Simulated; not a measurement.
# Dy4Sn8Rb2Cu2, a composed functional: a self-consistent calculation at fixed positions

Program: an electronic-structure code (development build), plane waves with its own PAW datasets. The cell is a known structure type with other elements put in, at an estimated volume. It was generated, and needn't be a real material.

## Input

Lengths are in Å, energies in eV and positions fractional. Keys for the starting density, mixing and convergence are left out.

```yaml
crystal:
  lattice:
    - [4.093143, 0.0, 0.0]
    - [2.046572, -6.989322, 0.0]
    - [0.0, 0.0, -14.185103]
  atoms:
    - { symbol: Dy, position: [0.36583, 0.26834, 0.93691] }
    - { symbol: Dy, position: [0.63417, 0.73166, 0.43691] }
    - { symbol: Dy, position: [0.63417, 0.73166, 0.06309] }
    - { symbol: Dy, position: [0.36583, 0.26834, 0.56309] }
    - { symbol: Sn, position: [0.0, 0.0, 0.0] }
    - { symbol: Sn, position: [0.0, 0.0, 0.5] }
    - { symbol: Rb, position: [0.11032, 0.77936, 0.75] }
    - { symbol: Rb, position: [0.88968, 0.22064, 0.25] }
    - { symbol: Sn, position: [0.43042, 0.13916, 0.75] }
    - { symbol: Sn, position: [0.56958, 0.86084, 0.25] }
    - { symbol: Sn, position: [0.26343, 0.47314, 0.39051] }
    - { symbol: Sn, position: [0.73657, 0.52686, 0.89051] }
    - { symbol: Sn, position: [0.73657, 0.52686, 0.60949] }
    - { symbol: Sn, position: [0.26343, 0.47314, 0.10949] }
    - { symbol: Cu, position: [0.8366, 0.3268, 0.75] }
    - { symbol: Cu, position: [0.1634, 0.6732, 0.25] }
kpoints:
  mp_grid: { grid: [5, 3, 2], shift: [0.0, 0.0, 0.0] }
magnetization:
  spin_polarized: false
scf:
  occupations: { method: fermi_dirac }
  lower_state_search: "off"
hamiltonian:
  pseudopotentials: { kind: paw }
  xc: { exchange: rpbe, correlation: pbe }
basis:
  ecutwfc: 420
```

## Result

- Free energy: -110518.1948 eV per cell, -6907.3872 eV per atom (its zero depends on the PAW datasets)
- Energy extrapolated to zero smearing: -110516.7095 eV per cell
- Valence electrons: 248
- k-points at the start of the run: 16
- Spin: not polarised

Electrons near each atom are the smooth valence density's integral over a sphere (radii in Å: Dy 1.40, Sn 1.40, Rb 1.40, Cu 1.40). The spheres may overlap, only waves up to 11 Å⁻¹ are summed, and the values aren't ionic charges.

| Atom | Electrons |
|---|---|
| Dy 1 | 18.17 |
| Dy 2 | 18.17 |
| Dy 3 | 18.17 |
| Dy 4 | 18.17 |
| Sn 5 | 12.33 |
| Sn 6 | 12.33 |
| Rb 7 | 7.57 |
| Rb 8 | 7.57 |
| Sn 9 | 12.50 |
| Sn 10 | 12.50 |
| Sn 11 | 12.47 |
| Sn 12 | 12.47 |
| Sn 13 | 12.47 |
| Sn 14 | 12.47 |
| Cu 15 | 18.92 |
| Cu 16 | 18.92 |

Long-wave Fourier components of the smooth valence density, as its integral over the cell times exp(-iG·r), in electrons:

| h k l | d, Å | Re | Im |
|---|---|---|---|
| 0 0 2 | 7.093 | 9.42 | 0.00 |
| 0 1 0 | 6.989 | -30.4 | 0.00 |
| 0 1 1 | 6.270 | 57.7 | 0.00 |
| 0 1 -1 | 6.270 | -57.7 | 0.00 |
| 0 1 2 | 4.978 | 7.60 | 0.00 |
| 0 1 -2 | 4.978 | 7.60 | 0.00 |
| 1 0 0 | 3.928 | -16.0 | 0.00 |
| 1 1 0 | 3.928 | -16.0 | 0.00 |
| 0 1 3 | 3.916 | 16.0 | 0.00 |
| 0 1 -3 | 3.916 | -16.0 | 0.00 |
| 1 0 1 | 3.786 | -19.9 | 0.00 |
| 1 0 -1 | 3.786 | 19.9 | 0.00 |
| 1 1 1 | 3.786 | 19.9 | 0.00 |
| 1 1 -1 | 3.786 | -19.9 | 0.00 |

This state isn't known to be the ground state.
